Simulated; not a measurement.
# Te12As8, LDA: a self-consistent calculation at fixed positions

Program: an electronic-structure code (development build), plane waves with its own PAW datasets. The cell is a crystal's, with a point defect. It was generated, and needn't be a real material.

## Input

Lengths are in Å, energies in eV and positions fractional. Keys for the starting density, mixing and convergence are left out.

```yaml
crystal:
  lattice:
    - [0.005153, 7.782524, -0.001277]
    - [7.324399, -1.94102, 0.062487]
    - [0.793951, 0.002121, -9.734015]
  atoms:
    - { symbol: Te, position: [0.18523, 0.713805, 0.975153] }
    - { symbol: Te, position: [0.713878, 0.776114, 0.95729] }
    - { symbol: Te, position: [0.315191, 0.221425, 0.017229] }
    - { symbol: Te, position: [0.827176, 0.27021, 0.050435] }
    - { symbol: Te, position: [0.410208, 0.590832, 0.680135] }
    - { symbol: Te, position: [0.905283, 0.603668, 0.674818] }
    - { symbol: Te, position: [0.097119, 0.440255, 0.361758] }
    - { symbol: As, position: [0.604355, 0.448995, 0.344225] }
    - { symbol: As, position: [0.311376, 0.251269, 0.541545] }
    - { symbol: As, position: [0.809596, 0.225017, 0.551435] }
    - { symbol: As, position: [0.179731, 0.741141, 0.448658] }
    - { symbol: As, position: [0.719607, 0.798157, 0.434294] }
    - { symbol: Te, position: [0.011913, 0.060476, 0.732509] }
    - { symbol: Te, position: [0.520584, 0.039121, 0.704784] }
    - { symbol: Te, position: [0.471498, 0.949781, 0.29694] }
    - { symbol: Te, position: [0.008756, 0.967377, 0.274977] }
    - { symbol: As, position: [0.099878, 0.404724, 0.847406] }
    - { symbol: As, position: [0.599792, 0.407798, 0.854232] }
    - { symbol: As, position: [0.395892, 0.547155, 0.145572] }
    - { symbol: Te, position: [0.879708, 0.597564, 0.14223] }
kpoints:
  mp_grid: { grid: [3, 3, 2], shift: [0.0, 0.0, 0.0] }
magnetization:
  spin_polarized: false
scf:
  occupations: { method: fermi_dirac, width: 0.0984 }
  lower_state_search: "off"
hamiltonian:
  pseudopotentials: { kind: paw }
  xc: lda
basis:
  ecutwfc: 420
```

## Result

- Free energy: -120112.2481 eV per cell, -6005.6124 eV per atom (its zero depends on the PAW datasets)
- Energy extrapolated to zero smearing: -120112.1559 eV per cell
- Valence electrons: 312
- k-points at the start of the run: 10
- Spin: not polarised

Electrons near each atom are the smooth valence density's integral over a sphere (radii in Å: Te 1.40, As 1.40). The spheres may overlap, only waves up to 11 Å⁻¹ are summed, and the values aren't ionic charges.

| Atom | Electrons |
|---|---|
| Te 1 | 14.14 |
| Te 2 | 14.04 |
| Te 3 | 14.04 |
| Te 4 | 14.13 |
| Te 5 | 14.02 |
| Te 6 | 14.00 |
| Te 7 | 14.17 |
| As 8 | 13.80 |
| As 9 | 13.68 |
| As 10 | 13.75 |
| As 11 | 13.98 |
| As 12 | 13.78 |
| Te 13 | 14.01 |
| Te 14 | 14.01 |
| Te 15 | 14.00 |
| Te 16 | 14.03 |
| As 17 | 13.93 |
| As 18 | 13.82 |
| As 19 | 13.78 |
| Te 20 | 14.20 |

Long-wave Fourier components of the smooth valence density, as its integral over the cell times exp(-iG·r), in electrons:

| h k l | d, Å | Re | Im |
|---|---|---|---|
| 0 0 1 | 9.740 | -3.95 | 1.77 |
| 1 0 0 | 7.523 | 6.86 | 0.90 |
| 0 1 0 | 7.306 | -37.6 | 1.63 |
| 1 -1 0 | 6.077 | 3.66 | 1.30 |
| 0 1 1 | 6.061 | 1.74 | -1.60 |
| 1 0 1 | 6.010 | 1.48 | -0.36 |
| 1 0 -1 | 5.900 | 2.66 | 1.88 |
| 0 1 -1 | 5.651 | -38.4 | -2.35 |
| 1 -1 -1 | 5.264 | 12.0 | -4.86 |
| 1 -1 1 | 5.054 | -1.09 | -5.78 |
| 0 0 2 | 4.870 | 3.53 | 8.09 |
| 1 1 0 | 4.677 | -5.16 | 8.44 |
| 1 1 1 | 4.316 | -2.17 | -7.15 |
| 0 1 2 | 4.196 | -20.2 | -7.04 |

This state isn't known to be the ground state.
